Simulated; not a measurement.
# Br4Nd4Se4, PBE: a self-consistent calculation at fixed positions

Program: an electronic-structure code (development build), plane waves with its own PAW datasets. The cell is a known structure type with other elements put in, at an estimated volume. It was generated, and needn't be a real material.

## Input

Lengths are in Å, energies in eV and positions fractional. Keys for the starting density, mixing and convergence are left out.

```yaml
crystal:
  lattice:
    - [7.107038, 0.0, 0.0]
    - [-1.14112, 6.983699, 0.0]
    - [0.0, 0.0, 7.219686]
  atoms:
    - { symbol: Br, position: [0.0847, 0.2872, 0.116] }
    - { symbol: Br, position: [0.9153, 0.2128, 0.616] }
    - { symbol: Br, position: [0.9153, 0.7128, 0.884] }
    - { symbol: Br, position: [0.0847, 0.7872, 0.384] }
    - { symbol: Nd, position: [0.3177, 0.2106, 0.4647] }
    - { symbol: Nd, position: [0.6823, 0.2894, 0.9647] }
    - { symbol: Nd, position: [0.6823, 0.7894, 0.5353] }
    - { symbol: Nd, position: [0.3177, 0.7106, 0.0353] }
    - { symbol: Se, position: [0.5543, 0.0083, 0.2396] }
    - { symbol: Se, position: [0.4457, 0.4917, 0.7396] }
    - { symbol: Se, position: [0.4457, 0.9917, 0.7604] }
    - { symbol: Se, position: [0.5543, 0.5083, 0.2604] }
kpoints:
  mp_grid: { grid: [3, 3, 3], shift: [0.0, 0.0, 0.0] }
magnetization:
  spin_polarized: false
scf:
  occupations: { method: fermi_dirac }
  lower_state_search: "off"
hamiltonian:
  pseudopotentials: { kind: paw }
  xc: pbe
basis:
  ecutwfc: 420
```

## Result

- Free energy: -62348.6256 eV per cell, -5195.7188 eV per atom (its zero depends on the PAW datasets)
- Energy extrapolated to zero smearing: -62347.3184 eV per cell
- Valence electrons: 148
- k-points at the start of the run: 10
- Spin: not polarised

Electrons near each atom are the smooth valence density's integral over a sphere (radii in Å: Br 1.40, Nd 1.40, Se 1.40). The spheres may overlap, only waves up to 11 Å⁻¹ are summed, and the values aren't ionic charges.

| Atom | Electrons |
|---|---|
| Br 1 | 6.09 |
| Br 2 | 6.09 |
| Br 3 | 6.09 |
| Br 4 | 6.09 |
| Nd 5 | 11.47 |
| Nd 6 | 11.47 |
| Nd 7 | 11.47 |
| Nd 8 | 11.47 |
| Se 9 | 15.15 |
| Se 10 | 15.15 |
| Se 11 | 15.15 |
| Se 12 | 15.15 |

Long-wave Fourier components of the smooth valence density, as its integral over the cell times exp(-iG·r), in electrons:

| h k l | d, Å | Re | Im |
|---|---|---|---|
| 1 0 0 | 7.014 | -54.6 | 0.00 |
| 1 0 1 | 5.031 | 3.43 | 0.00 |
| 1 0 -1 | 5.031 | -3.43 | 0.00 |
| 0 1 1 | 5.020 | -9.64 | 0.00 |
| 0 1 -1 | 5.020 | -9.64 | 0.00 |
| 1 -1 1 | 4.326 | -27.3 | 0.00 |
| 1 -1 -1 | 4.326 | -27.3 | 0.00 |
| 1 1 1 | 3.875 | 20.9 | 0.00 |
| 1 1 -1 | 3.875 | 20.9 | 0.00 |
| 0 0 2 | 3.610 | -18.0 | 0.00 |
| 2 0 0 | 3.507 | 24.2 | 0.00 |
| 0 2 0 | 3.492 | 7.40 | 0.00 |
| 1 -2 0 | 3.349 | -35.7 | 0.00 |
| 1 0 2 | 3.210 | 33.3 | 0.00 |

This state isn't known to be the ground state.
